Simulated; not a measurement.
# Ca7Se7, PBE: a self-consistent calculation at fixed positions

Program: an electronic-structure code (development build), plane waves with its own PAW datasets. The cell is a slab in vacuum. It was generated, and needn't be a real material.

## Input

Lengths are in Å, energies in eV and positions fractional. Keys for the starting density, mixing and convergence are left out.

```yaml
crystal:
  lattice:
    - [4.126414, 0.0, 0.0]
    - [1.987541, -3.658912, 0.0]
    - [0.0, 0.0, 39.14108841]
  atoms:
    - { symbol: Ca, position: [0.085327, 0.045367, 0.2171631] }
    - { symbol: Ca, position: [0.402747, 0.533561, 0.30013974] }
    - { symbol: Ca, position: [0.734656, 0.810148, 0.38820487] }
    - { symbol: Ca, position: [0.052046, 0.253217, 0.47537154] }
    - { symbol: Ca, position: [0.343693, 0.580885, 0.56396658] }
    - { symbol: Ca, position: [0.695373, 0.991445, 0.65107974] }
    - { symbol: Ca, position: [0.002764, 0.375735, 0.74190906] }
    - { symbol: Se, position: [0.732731, 0.788484, 0.2577003] }
    - { symbol: Se, position: [0.054455, 0.163585, 0.34316769] }
    - { symbol: Se, position: [0.431354, 0.509629, 0.43274272] }
    - { symbol: Se, position: [0.737861, 0.814124, 0.51467483] }
    - { symbol: Se, position: [0.049645, 0.230637, 0.60827514] }
    - { symbol: Se, position: [0.342257, 0.645103, 0.6942563] }
    - { symbol: Se, position: [0.60484, 0.059899, 0.7828369] }
kpoints:
  mp_grid: { grid: [5, 5, 1], shift: [0.0, 0.0, 0.0] }
magnetization:
  spin_polarized: false
scf:
  occupations: { method: gaussian, width: 0.0858 }
  lower_state_search: "off"
hamiltonian:
  pseudopotentials: { kind: paw }
  xc: pbe
efield:
  axis: 3
  dipole_correction: true
basis:
  ecutwfc: 420
```

## Result

- Free energy: -51024.7831 eV per cell, -3644.6274 eV per atom (its zero depends on the PAW datasets)
- Energy extrapolated to zero smearing: -51024.7651 eV per cell
- Valence electrons: 182
- k-points at the start of the run: 13
- Spin: not polarised

Electrons near each atom are the smooth valence density's integral over a sphere (radii in Å: Ca 1.40, Se 1.40). The spheres may overlap, only waves up to 11 Å⁻¹ are summed, and the values aren't ionic charges.

| Atom | Electrons |
|---|---|
| Ca 1 | 8.41 |
| Ca 2 | 8.50 |
| Ca 3 | 8.44 |
| Ca 4 | 8.56 |
| Ca 5 | 8.40 |
| Ca 6 | 8.47 |
| Ca 7 | 8.47 |
| Se 8 | 15.20 |
| Se 9 | 15.14 |
| Se 10 | 15.16 |
| Se 11 | 15.16 |
| Se 12 | 15.15 |
| Se 13 | 15.09 |
| Se 14 | 14.83 |

Long-wave Fourier components of the smooth valence density, as its integral over the cell times exp(-iG·r), in electrons:

| h k l | d, Å | Re | Im |
|---|---|---|---|
| 0 0 1 | 39.141 | -88.6 | 1.11 |
| 0 0 2 | 19.570 | -31.2 | 2.92 |
| 0 0 3 | 13.047 | 15.2 | -1.53 |
| 0 0 4 | 9.785 | 25.1 | -2.06 |
| 0 0 5 | 7.828 | 1.87 | -4.77 |
| 0 0 6 | 6.524 | -12.3 | 8.50 |
| 0 0 7 | 5.592 | -13.9 | 1.09 |
| 0 0 8 | 4.893 | 7.36 | -0.82 |
| 0 0 9 | 4.349 | 10.9 | -9.91 |
| 0 0 10 | 3.914 | 5.83 | -3.89 |
| 0 1 0 | 3.659 | 5.40 | 4.54 |
| 0 1 1 | 3.643 | 20.5 | -4.10 |
| 0 1 -1 | 3.643 | -1.15 | -2.51 |
| 1 0 0 | 3.626 | -0.15 | 6.58 |

This state isn't known to be the ground state.
